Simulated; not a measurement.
# KMgF3, PBE0: a self-consistent calculation at fixed positions

Program: an electronic-structure code (development build), plane waves with its own PAW datasets. The cell is strained, with displaced atoms. It was generated, and needn't be a real material.

## Input

Lengths are in Å, energies in eV and positions fractional. Keys for the starting density, mixing and convergence are left out.

```yaml
crystal:
  lattice:
    - [3.979334, 0.000141, -0.003813]
    - [0.000141, 3.979954, -0.000517]
    - [-0.003813, -0.000517, 3.97178]
  atoms:
    - { symbol: K, position: [0.503632, 0.453132, 0.530447] }
    - { symbol: Mg, position: [0.99498, 0.94457, 0.967113] }
    - { symbol: F, position: [0.458793, 0.995879, 0.017265] }
    - { symbol: F, position: [0.97523, 0.461898, 0.990063] }
    - { symbol: F, position: [0.981873, 0.988234, 0.5096] }
kpoints:
  mp_grid: { grid: [2, 2, 2], shift: [0, 0, 0] }
magnetization:
  spin_polarized: true
scf:
  occupations: { method: fermi_dirac }
hamiltonian:
  pseudopotentials: { kind: paw }
  xc: pbe0
basis:
  ecutwfc: 420
```

## Result

The hybrid ran on the mesh above. Its free energy and density were then corrected to a 5×5×5 mesh, by adding the change that a PBE run showed between the two meshes.

- Free energy: -5895.9372 eV per cell, -1179.1874 eV per atom (its zero depends on the PAW datasets)
- Valence electrons: 40
- k-points at the start of the run: 8
- Spin: collinear, with every site's spin moment under 0.01 μB

Electrons near each atom are the smooth valence density's integral over a sphere (radii in Å: K 1.40, Mg 1.40, F 0.96). The spheres may overlap, only waves up to 11 Å⁻¹ are summed, and the values aren't ionic charges.

| Atom | Electrons |
|---|---|
| K 1 | 7.88 |
| Mg 2 | 10.14 |
| F 3 | 6.80 |
| F 4 | 6.80 |
| F 5 | 6.81 |

Long-wave Fourier components of the smooth valence density, as its integral over the cell times exp(-iG·r), in electrons:

| h k l | d, Å | Re | Im |
|---|---|---|---|
| 0 1 0 | 3.980 | 7.79 | 0.00 |
| 1 0 0 | 3.979 | 7.93 | 0.45 |
| 0 0 1 | 3.972 | 7.74 | 2.90 |
| 1 1 0 | 2.814 | 6.15 | 1.24 |
| 1 -1 0 | 2.814 | 5.86 | -4.24 |
| 1 0 -1 | 2.814 | 6.52 | -2.81 |
| 0 1 -1 | 2.812 | 5.74 | 2.23 |
| 0 1 1 | 2.811 | 5.44 | 2.03 |
| 1 0 1 | 2.808 | 5.90 | 0.69 |
| 1 1 -1 | 2.298 | -10.3 | -5.03 |
| 1 -1 -1 | 2.297 | -11.8 | -4.06 |
| 1 -1 1 | 2.295 | -10.9 | 0.72 |
| 1 1 1 | 2.295 | -11.8 | -0.26 |
| 0 2 0 | 1.990 | 18.4 | 7.97 |

This state isn't known to be the ground state.
